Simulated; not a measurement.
# Fe4O4Cl4, PBE: a self-consistent calculation at fixed positions

Program: an electronic-structure code (development build), plane waves with its own PAW datasets. The cell matches entry 9009191 of the Crystallography Open Database, at 0.974 times its volume per atom.

## Input

Lengths are in Å, energies in eV and positions fractional. Keys for the starting density, mixing and convergence are left out.

```yaml
crystal:
  lattice:
    - [3.71778438, 3.27165025, 0.0]
    - [0.0, 3.27165025, 7.58428013]
    - [3.71778438, 0.0, 7.58428013]
  atoms:
    - { symbol: Fe, position: [0.2015, 0.2985, 0.7985], spin: 4.0 }
    - { symbol: Fe, position: [0.7015, 0.7985, 0.2985], spin: -4.0 }
    - { symbol: Fe, position: [0.2985, 0.7015, 0.2015], spin: 4.0 }
    - { symbol: Fe, position: [0.7985, 0.2015, 0.7015], spin: -4.0 }
    - { symbol: O, position: [0.0415, 0.9585, 0.9585] }
    - { symbol: O, position: [0.5415, 0.4585, 0.4585] }
    - { symbol: O, position: [0.4585, 0.0415, 0.0415] }
    - { symbol: O, position: [0.9585, 0.5415, 0.5415] }
    - { symbol: Cl, position: [0.3475, 0.6525, 0.6525] }
    - { symbol: Cl, position: [0.8475, 0.1525, 0.1525] }
    - { symbol: Cl, position: [0.1525, 0.3475, 0.3475] }
    - { symbol: Cl, position: [0.6525, 0.8475, 0.8475] }
kpoints:
  mp_grid: { grid: [4, 4, 4], shift: [0.0, 0.5, 0.5] }
magnetization:
  spin_polarized: true
scf:
  occupations: { method: methfessel_paxton, width: 0.245 }
hamiltonian:
  pseudopotentials: { kind: paw }
  xc: pbe
basis:
  ecutwfc: 420
```

## Result

- Free energy: -24510.1497 eV per cell, -2042.5125 eV per atom (its zero depends on the PAW datasets)
- Energy extrapolated to zero smearing: -24510.1669 eV per cell
- Valence electrons: 116
- k-points at the start of the run: 22
- Spin: collinear
- Total spin moment of the cell: about 0.0 μB

Electrons near each atom are the smooth valence density's integral over a sphere (radii in Å: Fe 1.40, O 0.95, Cl 1.28). The spheres may overlap, only waves up to 11 Å⁻¹ are summed, and the values aren't ionic charges. The spin moments are the program's own, from other spheres that don't overlap.

| Atom | Electrons | Spin moment, μB |
|---|---|---|
| Fe 1 | 16.24 | 3.15 |
| Fe 2 | 16.24 | -3.15 |
| Fe 3 | 16.24 | 3.15 |
| Fe 4 | 16.24 | -3.15 |
| O 5 | 5.74 | 0.00 |
| O 6 | 5.74 | 0.00 |
| O 7 | 5.74 | 0.00 |
| O 8 | 5.74 | 0.00 |
| Cl 9 | 6.29 | 0.00 |
| Cl 10 | 6.29 | 0.00 |
| Cl 11 | 6.29 | 0.00 |
| Cl 12 | 6.29 | 0.00 |

Long-wave Fourier components of the smooth valence density, as its integral over the cell times exp(-iG·r), in electrons:

| h k l | d, Å | Re | Im |
|---|---|---|---|
| 0 1 1 | 7.584 | 60.1 | 0.00 |
| 0 2 2 | 3.792 | 13.1 | 0.00 |
| 1 1 2 | 3.338 | 0.00 | -32.7 |
| 1 -1 0 | 3.338 | 0.00 | 32.7 |
| 1 0 -1 | 3.004 | 0.00 | -21.3 |
| 1 2 1 | 3.004 | 0.00 | 21.3 |
| 1 2 3 | 2.655 | 0.00 | -18.2 |
| 1 -2 -1 | 2.655 | 0.00 | 18.2 |
| 0 3 3 | 2.528 | -1.35 | 0.00 |
| 1 3 2 | 2.477 | 0.00 | 57.1 |
| 1 -1 -2 | 2.477 | 0.00 | -57.1 |
| 0 1 -1 | 2.456 | -14.6 | 0.00 |
| 2 1 1 | 2.456 | -14.6 | 0.00 |
| 0 0 2 | 2.337 | -21.6 | 0.00 |

This state isn't known to be the ground state.
